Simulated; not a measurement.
# LuFeO4, RPBE: a self-consistent calculation at fixed positions

Program: an electronic-structure code (development build), plane waves with its own PAW datasets. The cell is a crystal's, with a point defect. It was generated, and needn't be a real material.

## Input

Lengths are in Å, energies in eV and positions fractional. Keys for the starting density, mixing and convergence are left out.

```yaml
crystal:
  lattice:
    - [3.440227, 0.003242, -0.005849]
    - [-1.717306, 2.977526, 0.006282]
    - [-0.016197, -1.976598, 8.428409]
  atoms:
    - { symbol: Lu, position: [0.999071, 0.010012, 0.001861] }
    - { symbol: Fe, position: [0.216625, 0.436641, 0.643675] }
    - { symbol: O, position: [0.123733, 0.252268, 0.381793] }
    - { symbol: O, position: [0.88249, 0.74898, 0.615283] }
    - { symbol: O, position: [0.29365, 0.592912, 0.881339] }
    - { symbol: O, position: [0.705564, 0.410134, 0.122648] }
kpoints:
  mp_grid: { grid: [6, 6, 2], shift: [0.5, 0.5, 0.5] }
magnetization:
  spin_polarized: false
scf:
  occupations: { method: cold, width: 0.0226 }
  lower_state_search: "off"
hamiltonian:
  pseudopotentials: { kind: paw }
  xc: rpbe
basis:
  ecutwfc: 420
```

## Result

- Free energy: -21503.8676 eV per cell, -3583.9779 eV per atom (its zero depends on the PAW datasets)
- Energy extrapolated to zero smearing: -21503.8675 eV per cell
- Valence electrons: 65
- k-points at the start of the run: 36
- Spin: not polarised

Electrons near each atom are the smooth valence density's integral over a sphere (radii in Å: Lu 1.40, Fe 1.40, O 0.95). The spheres may overlap, only waves up to 11 Å⁻¹ are summed, and the values aren't ionic charges.

| Atom | Electrons |
|---|---|
| Lu 1 | 23.11 |
| Fe 2 | 15.67 |
| O 3 | 5.17 |
| O 4 | 5.53 |
| O 5 | 5.72 |
| O 6 | 5.61 |

Long-wave Fourier components of the smooth valence density, as its integral over the cell times exp(-iG·r), in electrons:

| h k l | d, Å | Re | Im |
|---|---|---|---|
| 0 0 1 | 8.431 | 13.9 | 11.3 |
| 0 0 2 | 4.215 | 18.7 | -13.1 |
| 1 0 0 | 2.961 | 23.2 | -10.9 |
| 0 1 -1 | 2.958 | 23.7 | 9.71 |
| 1 -1 0 | 2.958 | 22.3 | 11.9 |
| 1 0 -1 | 2.903 | -1.38 | 4.93 |
| 0 1 0 | 2.901 | -0.91 | -5.11 |
| 1 -1 1 | 2.895 | -0.83 | -3.98 |
| 0 0 3 | 2.810 | 25.8 | 4.36 |
| 1 -1 -1 | 2.697 | 18.7 | -6.49 |
| 1 0 1 | 2.695 | 18.7 | 8.18 |
| 0 1 -2 | 2.693 | 18.5 | -9.00 |
| 1 0 -2 | 2.571 | 12.4 | 4.98 |
| 0 1 1 | 2.570 | 11.6 | -6.12 |

This state isn't known to be the ground state.
